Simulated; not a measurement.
# Sr2Ni4, PBE: a self-consistent calculation at fixed positions

Program: an electronic-structure code (development build), plane waves with its own PAW datasets. The cell is a known structure type with other elements put in, then strained and with its atoms displaced. It was generated, and needn't be a real material.

## Input

Lengths are in Å, energies in eV and positions fractional. Keys for the starting density, mixing and convergence are left out.

```yaml
crystal:
  lattice:
    - [-0.029203, 3.881944, 3.849537]
    - [3.824381, -0.022304, 3.842638]
    - [3.808162, 3.858826, -0.006085]
  atoms:
    - { symbol: Sr, position: [0.014462, 0.973458, 0.012542] }
    - { symbol: Sr, position: [0.258867, 0.264921, 0.220435] }
    - { symbol: Ni, position: [0.60419, 0.627037, 0.648325] }
    - { symbol: Ni, position: [0.083214, 0.596444, 0.667671] }
    - { symbol: Ni, position: [0.630708, 0.64539, 0.112162] }
    - { symbol: Ni, position: [0.65115, 0.082823, 0.645344] }
kpoints:
  mp_grid: { grid: [4, 4, 4], shift: [0.0, 0.0, 0.0] }
magnetization:
  spin_polarized: false
scf:
  occupations: { method: fermi_dirac }
  lower_state_search: "off"
hamiltonian:
  pseudopotentials: { kind: paw }
  xc: pbe
basis:
  ecutwfc: 420
```

## Result

- Free energy: -30446.8508 eV per cell, -5074.4751 eV per atom (its zero depends on the PAW datasets)
- Energy extrapolated to zero smearing: -30446.7524 eV per cell
- Valence electrons: 92
- k-points at the start of the run: 36
- Spin: not polarised

Electrons near each atom are the smooth valence density's integral over a sphere (radii in Å: Sr 1.40, Ni 1.38). The spheres may overlap, only waves up to 11 Å⁻¹ are summed, and the values aren't ionic charges.

| Atom | Electrons |
|---|---|
| Sr 1 | 8.18 |
| Sr 2 | 8.15 |
| Ni 3 | 17.43 |
| Ni 4 | 17.47 |
| Ni 5 | 17.48 |
| Ni 6 | 17.45 |

Long-wave Fourier components of the smooth valence density, as its integral over the cell times exp(-iG·r), in electrons:

| h k l | d, Å | Re | Im |
|---|---|---|---|
| 1 0 0 | 4.473 | -12.5 | 18.8 |
| 0 1 0 | 4.462 | -13.9 | 19.3 |
| 0 0 1 | 4.437 | -6.90 | 21.5 |
| 1 1 1 | 4.428 | -14.6 | -16.4 |
| 1 0 1 | 3.881 | -5.21 | -1.16 |
| 1 1 0 | 3.849 | -8.61 | 0.11 |
| 0 1 1 | 3.831 | -5.06 | 0.07 |
| 1 -1 0 | 2.743 | 9.08 | 6.50 |
| 2 1 1 | 2.733 | 9.08 | -11.3 |
| 0 1 -1 | 2.733 | 7.74 | 4.94 |
| 1 0 -1 | 2.720 | 9.34 | -2.98 |
| 1 2 1 | 2.711 | 7.28 | -0.34 |
| 1 1 2 | 2.711 | 7.93 | -0.38 |
| 2 0 1 | 2.344 | 19.1 | 17.3 |

This state isn't known to be the ground state.
